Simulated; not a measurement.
# P2Mn2Rb2, PBE: a self-consistent calculation at fixed positions

Program: an electronic-structure code (development build), plane waves with its own PAW datasets. The cell is a known structure type with other elements put in, at an estimated volume. It was generated, and needn't be a real material.

## Input

Lengths are in Å, energies in eV and positions fractional. Keys for the starting density, mixing and convergence are left out.

```yaml
crystal:
  lattice:
    - [4.355022, 0.0, 0.0]
    - [0.0, 4.355022, 0.0]
    - [0.0, 0.0, 7.981568]
  atoms:
    - { symbol: P, position: [0.0, 0.5, 0.1884] }
    - { symbol: P, position: [0.5, 0.0, 0.8116] }
    - { symbol: Mn, position: [0.0, 0.0, 0.0] }
    - { symbol: Mn, position: [0.5, 0.5, 0.0] }
    - { symbol: Rb, position: [0.0, 0.5, 0.6434] }
    - { symbol: Rb, position: [0.5, 0.0, 0.3566] }
kpoints:
  mp_grid: { grid: [4, 4, 3], shift: [0.5, 0.5, 0.0] }
magnetization:
  spin_polarized: false
scf:
  occupations: { method: fermi_dirac }
  lower_state_search: "off"
hamiltonian:
  pseudopotentials: { kind: paw }
  xc: pbe
basis:
  ecutwfc: 420
```

## Result

- Free energy: -15842.3609 eV per cell, -2640.3935 eV per atom (its zero depends on the PAW datasets)
- Energy extrapolated to zero smearing: -15842.1964 eV per cell
- Valence electrons: 58
- k-points at the start of the run: 6
- Spin: not polarised

Electrons near each atom are the smooth valence density's integral over a sphere (radii in Å: P 1.39, Mn 1.40, Rb 1.40). The spheres may overlap, only waves up to 11 Å⁻¹ are summed, and the values aren't ionic charges.

| Atom | Electrons |
|---|---|
| P 1 | 4.34 |
| P 2 | 4.34 |
| Mn 3 | 14.09 |
| Mn 4 | 14.09 |
| Rb 5 | 7.49 |
| Rb 6 | 7.49 |

Long-wave Fourier components of the smooth valence density, as its integral over the cell times exp(-iG·r), in electrons:

| h k l | d, Å | Re | Im |
|---|---|---|---|
| 0 0 1 | 7.982 | 22.0 | 0.00 |
| 0 0 2 | 3.991 | 17.0 | 0.00 |
| 0 1 1 | 3.823 | 0.00 | -3.34 |
| 0 1 -1 | 3.823 | 0.00 | 3.34 |
| 1 0 1 | 3.823 | 0.00 | 3.34 |
| 1 0 -1 | 3.823 | 0.00 | -3.34 |
| 1 1 0 | 3.079 | 8.60 | 0.00 |
| 1 -1 0 | 3.079 | 8.60 | 0.00 |
| 0 1 2 | 2.942 | 0.00 | 10.2 |
| 0 1 -2 | 2.942 | 0.00 | -10.2 |
| 1 0 2 | 2.942 | 0.00 | -10.2 |
| 1 0 -2 | 2.942 | 0.00 | 10.2 |
| 1 1 1 | 2.873 | 24.0 | 0.00 |
| 1 1 -1 | 2.873 | 24.0 | 0.00 |

This state isn't known to be the ground state.
